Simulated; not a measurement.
# Co2MnO4, PBE: a self-consistent calculation at fixed positions

Program: an electronic-structure code (development build), plane waves with its own PAW datasets. The cell is a known structure type with other elements put in, at an estimated volume. It was generated, and needn't be a real material.

## Input

Lengths are in Å, energies in eV and positions fractional. Keys for the starting density, mixing and convergence are left out.

```yaml
crystal:
  lattice:
    - [0.0, 3.23644488, 0.0]
    - [3.23644488, 0.0, 0.0]
    - [1.61822294, 1.61822294, -5.30990978]
  atoms:
    - { symbol: Co, position: [0.3538, 0.3538, 0.2924], spin: 3.0 }
    - { symbol: Co, position: [0.6462, 0.6462, 0.7076], spin: 3.0 }
    - { symbol: Mn, position: [0.0, 0.0, 0.0], spin: 4.5 }
    - { symbol: O, position: [0.5, 0.0, 0.0], spin: 0.0 }
    - { symbol: O, position: [0.0, 0.5, 0.0], spin: 0.0 }
    - { symbol: O, position: [0.163, 0.163, 0.674], spin: 0.0 }
    - { symbol: O, position: [0.837, 0.837, 0.326], spin: 0.0 }
kpoints:
  mp_grid: { grid: [6, 6, 4], shift: [0.0, 0.0, 0.5] }
magnetization:
  spin_polarized: true
scf:
  occupations: { method: gaussian, width: 0.1369 }
hamiltonian:
  pseudopotentials: { kind: paw }
  xc: pbe
basis:
  ecutwfc: 420
```

## Result

- Free energy: -16410.8269 eV per cell, -2344.4038 eV per atom (its zero depends on the PAW datasets)
- Energy extrapolated to zero smearing: -16410.8111 eV per cell
- Valence electrons: 73
- k-points at the start of the run: 42
- Spin: collinear
- Total spin moment of the cell: about 3.5 μB

Electrons near each atom are the smooth valence density's integral over a sphere (radii in Å: Co 1.39, Mn 1.40, O 0.95). The spheres may overlap, only waves up to 11 Å⁻¹ are summed, and the values aren't ionic charges. The spin moments are the program's own, from other spheres that don't overlap.

| Atom | Electrons | Spin moment, μB |
|---|---|---|
| Co 1 | 16.51 | 2.25 |
| Co 2 | 16.51 | 2.25 |
| Mn 3 | 20.43 | -1.37 |
| O 4 | 6.15 | 0.10 |
| O 5 | 6.15 | 0.10 |
| O 6 | 5.79 | 0.13 |
| O 7 | 5.79 | 0.13 |

Long-wave Fourier components of the smooth valence density, as its integral over the cell times exp(-iG·r), in electrons:

| h k l | d, Å | Re | Im |
|---|---|---|---|
| 0 0 1 | 5.310 | 10.9 | 0.00 |
| 0 1 0 | 3.096 | -0.21 | 0.00 |
| 0 1 1 | 3.096 | -0.21 | 0.00 |
| 1 0 0 | 3.096 | -0.21 | 0.00 |
| 1 0 1 | 3.096 | -0.21 | 0.00 |
| 0 0 2 | 2.655 | -7.18 | 0.00 |
| 0 1 2 | 2.389 | 21.7 | 0.00 |
| 0 1 -1 | 2.389 | 21.7 | 0.00 |
| 1 0 2 | 2.389 | 21.7 | 0.00 |
| 1 0 -1 | 2.389 | 21.7 | 0.00 |
| 1 1 1 | 2.288 | 29.7 | 0.00 |
| 1 -1 0 | 2.288 | 29.7 | 0.00 |
| 1 1 0 | 2.102 | -6.94 | 0.00 |
| 1 1 2 | 2.102 | -6.94 | 0.00 |

This state isn't known to be the ground state.
